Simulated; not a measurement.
# Sr2CuO2Cl2, r2SCAN: a self-consistent calculation at fixed positions

Program: an electronic-structure code (development build), plane waves with its own PAW datasets. The cell matches entry 2002194 of the Crystallography Open Database, at 0.968 times its volume per atom.

## Input

Lengths are in Å, energies in eV and positions fractional. Keys for the starting density, mixing and convergence are left out.

```yaml
crystal:
  lattice:
    - [-1.96612948, 1.96612948, 7.725034]
    - [1.96612948, -1.96612948, 7.725034]
    - [1.96612948, 1.96612948, -7.725034]
  atoms:
    - { symbol: Sr, position: [0.3922, 0.3922, 0.0] }
    - { symbol: Sr, position: [0.6078, 0.6078, 0.0] }
    - { symbol: Cu, position: [0.0, 0.0, 0.0] }
    - { symbol: O, position: [0.5, 0.0, 0.5] }
    - { symbol: O, position: [0.0, 0.5, 0.5] }
    - { symbol: Cl, position: [0.1832, 0.1832, 0.0] }
    - { symbol: Cl, position: [0.8168, 0.8168, 0.0] }
kpoints:
  mp_grid: { grid: [5, 5, 6], shift: [0.5, 0.5, 0.5] }
magnetization:
  spin_polarized: false
scf:
  occupations: { method: fermi_dirac, width: 0.1311 }
  lower_state_search: "off"
hamiltonian:
  pseudopotentials: { kind: paw }
  xc: r2scan
basis:
  ecutwfc: 500
```

## Result

- Free energy: -17057.0701 eV per cell, -2436.7243 eV per atom (its zero depends on the PAW datasets)
- Energy extrapolated to zero smearing: -17057.0457 eV per cell
- Valence electrons: 65
- k-points at the start of the run: 45
- Spin: not polarised

Electrons near each atom are the smooth valence density's integral over a sphere (radii in Å: Sr 1.40, Cu 1.40, O 0.95, Cl 1.28). The spheres may overlap, only waves up to 11 Å⁻¹ are summed, and the values aren't ionic charges.

| Atom | Electrons |
|---|---|
| Sr 1 | 8.10 |
| Sr 2 | 8.10 |
| Cu 3 | 19.06 |
| O 4 | 5.71 |
| O 5 | 5.71 |
| Cl 6 | 6.29 |
| Cl 7 | 6.29 |

Long-wave Fourier components of the smooth valence density, as its integral over the cell times exp(-iG·r), in electrons:

| h k l | d, Å | Re | Im |
|---|---|---|---|
| 1 1 -1 | 7.725 | 25.0 | 0.00 |
| 2 2 -2 | 3.862 | 14.4 | 0.00 |
| 1 0 0 | 3.811 | 10.4 | 0.00 |
| 0 1 0 | 3.811 | 10.4 | 0.00 |
| 0 1 -1 | 3.811 | 10.4 | 0.00 |
| 1 0 -1 | 3.811 | 10.4 | 0.00 |
| 1 2 -1 | 3.125 | 11.9 | 0.00 |
| 1 2 -2 | 3.125 | 11.9 | 0.00 |
| 2 1 -1 | 3.125 | 11.9 | 0.00 |
| 2 1 -2 | 3.125 | 11.9 | 0.00 |
| 0 0 1 | 2.780 | 20.1 | 0.00 |
| 1 -1 0 | 2.780 | 20.1 | 0.00 |
| 0 2 -1 | 2.616 | 3.24 | 0.00 |
| 1 1 0 | 2.616 | 3.24 | 0.00 |

This state isn't known to be the ground state.
